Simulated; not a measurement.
# Sc4As4Ni2P, PBE: a self-consistent calculation at fixed positions

Program: an electronic-structure code (development build), plane waves with its own PAW datasets. The cell is a crystal's, with a point defect. It was generated, and needn't be a real material.

## Input

Lengths are in Å, energies in eV and positions fractional. Keys for the starting density, mixing and convergence are left out.

```yaml
crystal:
  lattice:
    - [6.110191, -0.015817, -0.008437]
    - [3.071695, -6.539295, -0.0863]
    - [0.007337, -0.068014, -5.260568]
  atoms:
    - { symbol: Sc, position: [0.404698, 0.182008, 0.747104] }
    - { symbol: Sc, position: [0.595095, 0.81682, 0.25886] }
    - { symbol: Sc, position: [0.792419, 0.414433, 0.752333] }
    - { symbol: Sc, position: [0.211563, 0.579819, 0.244854] }
    - { symbol: As, position: [0.279285, 0.800602, 0.760023] }
    - { symbol: As, position: [0.720094, 0.19903, 0.24683] }
    - { symbol: As, position: [0.070807, 0.208736, 0.252983] }
    - { symbol: As, position: [0.926438, 0.790206, 0.746801] }
    - { symbol: Ni, position: [0.000689, 0.996421, 0.998347] }
    - { symbol: Ni, position: [0.000165, 0.006399, 0.497787] }
    - { symbol: P, position: [0.653539, 0.764385, 0.734829] }
kpoints:
  mp_grid: { grid: [3, 3, 4], shift: [0.5, 0.0, 0.5] }
magnetization:
  spin_polarized: false
scf:
  occupations: { method: fermi_dirac }
  lower_state_search: "off"
hamiltonian:
  pseudopotentials: { kind: paw }
  xc: pbe
basis:
  ecutwfc: 420
```

## Result

- Free energy: -40398.6084 eV per cell, -3672.6008 eV per atom (its zero depends on the PAW datasets)
- Energy extrapolated to zero smearing: -40398.4837 eV per cell
- Valence electrons: 145
- k-points at the start of the run: 18
- Spin: not polarised

Electrons near each atom are the smooth valence density's integral over a sphere (radii in Å: Sc 1.40, As 1.40, Ni 1.38, P 1.39). The spheres may overlap, only waves up to 11 Å⁻¹ are summed, and the values aren't ionic charges.

| Atom | Electrons |
|---|---|
| Sc 1 | 9.36 |
| Sc 2 | 9.47 |
| Sc 3 | 9.59 |
| Sc 4 | 9.33 |
| As 5 | 14.93 |
| As 6 | 14.72 |
| As 7 | 14.68 |
| As 8 | 15.44 |
| Ni 9 | 18.58 |
| Ni 10 | 18.71 |
| P 11 | 6.45 |

Long-wave Fourier components of the smooth valence density, as its integral over the cell times exp(-iG·r), in electrons:

| h k l | d, Å | Re | Im |
|---|---|---|---|
| 0 1 0 | 6.530 | 40.8 | 3.51 |
| 1 1 0 | 5.545 | 36.8 | -2.35 |
| 1 0 0 | 5.524 | 39.1 | 3.19 |
| 0 0 1 | 5.259 | -0.03 | 3.55 |
| 0 1 1 | 4.148 | -26.9 | 1.19 |
| 0 1 -1 | 4.046 | 25.9 | 0.70 |
| 1 1 1 | 3.841 | -1.63 | -1.59 |
| 1 0 -1 | 3.825 | -4.00 | 0.39 |
| 1 0 1 | 3.793 | 4.29 | -2.50 |
| 1 1 -1 | 3.791 | 5.16 | 3.66 |
| 1 2 0 | 3.554 | 16.1 | -3.32 |
| 1 -1 0 | 3.537 | 16.2 | 2.07 |
| 0 2 0 | 3.265 | -11.3 | -0.14 |
| 2 1 0 | 3.055 | 29.4 | -1.62 |

This state isn't known to be the ground state.
